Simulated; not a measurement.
# YRbS2, PBE: a self-consistent calculation at fixed positions

Program: an electronic-structure code (development build), plane waves with its own PAW datasets. The cell is strained, with displaced atoms. It was generated, and needn't be a real material.

## Input

Lengths are in Å, energies in eV and positions fractional. Keys for the starting density, mixing and convergence are left out.

```yaml
crystal:
  lattice:
    - [4.062876, 0.093103, 0.082514]
    - [-1.950808, 3.542638, 0.02031]
    - [-1.849325, 1.283593, 7.892689]
  atoms:
    - { symbol: "Y", position: [0.567998, 0.508142, 0.506499] }
    - { symbol: Rb, position: [0.03941, 0.939011, 0.009367] }
    - { symbol: S, position: [0.269142, 0.714071, 0.683255] }
    - { symbol: S, position: [0.810449, 0.246183, 0.261871] }
kpoints:
  mp_grid: { grid: [5, 5, 3], shift: [0.0, 0.5, 0.0] }
magnetization:
  spin_polarized: false
scf:
  occupations: { method: fermi_dirac, width: 0.0448 }
  lower_state_search: "off"
hamiltonian:
  pseudopotentials: { kind: paw }
  xc: pbe
basis:
  ecutwfc: 420
```

## Result

- Free energy: -8926.9607 eV per cell, -2231.7402 eV per atom (its zero depends on the PAW datasets)
- Energy extrapolated to zero smearing: -8926.9607 eV per cell
- Valence electrons: 32
- k-points at the start of the run: 38
- Spin: not polarised

Electrons near each atom are the smooth valence density's integral over a sphere (radii in Å: Y 1.40, Rb 1.40, S 1.32). The spheres may overlap, only waves up to 11 Å⁻¹ are summed, and the values aren't ionic charges.

| Atom | Electrons |
|---|---|
| Y 1 | 8.73 |
| Rb 2 | 7.50 |
| S 3 | 5.39 |
| S 4 | 5.28 |

Long-wave Fourier components of the smooth valence density, as the integral over the cell of the density times exp(-iG·r), in electrons:

| h k l | d, Å | Re | Im |
|---|---|---|---|
| 0 0 1 | 7.905 | -4.36 | -0.62 |
| 0 0 2 | 3.953 | 5.70 | -3.51 |
| 1 0 0 | 3.587 | 0.21 | 1.08 |
| 0 1 0 | 3.528 | -2.13 | 2.12 |
| 0 1 1 | 3.463 | 4.64 | -0.86 |
| 1 -1 -1 | 3.421 | -0.23 | -1.46 |
| 1 0 -1 | 3.397 | 4.31 | -0.49 |
| 1 -1 0 | 3.342 | 3.33 | -2.59 |
| 1 0 1 | 3.149 | 14.6 | -4.21 |
| 0 1 -1 | 3.024 | 14.5 | 1.46 |
| 1 -1 -2 | 2.970 | 12.0 | -6.65 |
| 0 1 2 | 2.906 | 1.42 | 3.06 |
| 1 -1 1 | 2.822 | -0.19 | -0.74 |
| 1 0 -2 | 2.800 | 0.67 | 0.16 |

This state isn't known to be the ground state.
